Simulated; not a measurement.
# Mn2Au2Sb2Al, PBE with spin-orbit coupling: a self-consistent calculation at fixed positions

Program: an electronic-structure code (development build), plane waves with its own PAW datasets. The cell is a crystal's, with a point defect. It was generated, and needn't be a real material.

## Input

Lengths are in Å, energies in eV and positions fractional. Keys for the starting density, mixing and convergence are left out.

```yaml
crystal:
  lattice:
    - [-3.276569, -0.064237, 3.246868]
    - [3.249796, 0.052931, 3.220094]
    - [0.117168, 6.60313, -0.011307]
  atoms:
    - { symbol: Mn, position: [0.991361, 0.994733, 0.480041] }
    - { symbol: Mn, position: [0.515136, 0.494592, 0.014151] }
    - { symbol: Au, position: [0.00173, 0.520431, 0.245625] }
    - { symbol: Au, position: [0.470601, 0.994391, 0.748715] }
    - { symbol: Sb, position: [0.995821, 0.994586, 0.002301] }
    - { symbol: Sb, position: [0.492446, 0.479111, 0.49776] }
    - { symbol: Al, position: [0.56417, 0.038746, 0.22007] }
kpoints:
  mp_grid: { grid: [4, 4, 3], shift: [0.5, 0.5, 0.5] }
magnetization:
  noncollinear: true
  spin_orbit: true
scf:
  occupations: { method: gaussian, width: 0.1575 }
hamiltonian:
  pseudopotentials: { kind: paw_fr }
  xc: pbe
basis:
  ecutwfc: 420
```

## Result

- Free energy: -47677.4148 eV per cell, -6811.0593 eV per atom (its zero depends on the PAW datasets)
- Energy extrapolated to zero smearing: -47677.3000 eV per cell
- Valence electrons: 101
- k-points at the start of the run: 24
- Spin: spinor wavefunctions, with every site's spin moment under 0.01 μB

Electrons near each atom are the smooth valence density's integral over a sphere (radii in Å: Mn 1.40, Au 1.40, Sb 1.40, Al 1.40). The spheres may overlap, only waves up to 11 Å⁻¹ are summed, and the values aren't ionic charges.

| Atom | Electrons |
|---|---|
| Mn 1 | 14.18 |
| Mn 2 | 14.26 |
| Au 3 | 17.99 |
| Au 4 | 17.89 |
| Sb 5 | 13.17 |
| Sb 6 | 13.07 |
| Al 7 | 2.30 |

Long-wave Fourier components of the smooth valence density, as its integral over the cell times exp(-iG·r), in electrons:

| h k l | d, Å | Re | Im |
|---|---|---|---|
| 0 0 1 | 6.600 | 0.79 | -5.44 |
| 1 0 0 | 4.611 | -1.12 | -0.69 |
| 0 1 0 | 4.574 | 1.67 | 0.96 |
| 1 0 -1 | 3.830 | -5.16 | 28.4 |
| 0 1 1 | 3.800 | -1.85 | 27.1 |
| 1 0 1 | 3.732 | 0.82 | -25.4 |
| 0 1 -1 | 3.720 | -3.91 | -25.0 |
| 0 0 2 | 3.300 | 14.6 | -0.43 |
| 1 -1 0 | 3.261 | 15.1 | -5.26 |
| 1 1 0 | 3.233 | 15.3 | 2.01 |
| 1 -1 -1 | 2.966 | -0.67 | 1.12 |
| 1 1 -1 | 2.907 | -4.57 | -0.34 |
| 1 1 1 | 2.900 | 4.39 | -4.45 |
| 1 -1 1 | 2.883 | 0.04 | -3.01 |

A later search on this cell and these settings reached a state 462 meV per atom lower, so the state above isn't the ground state.
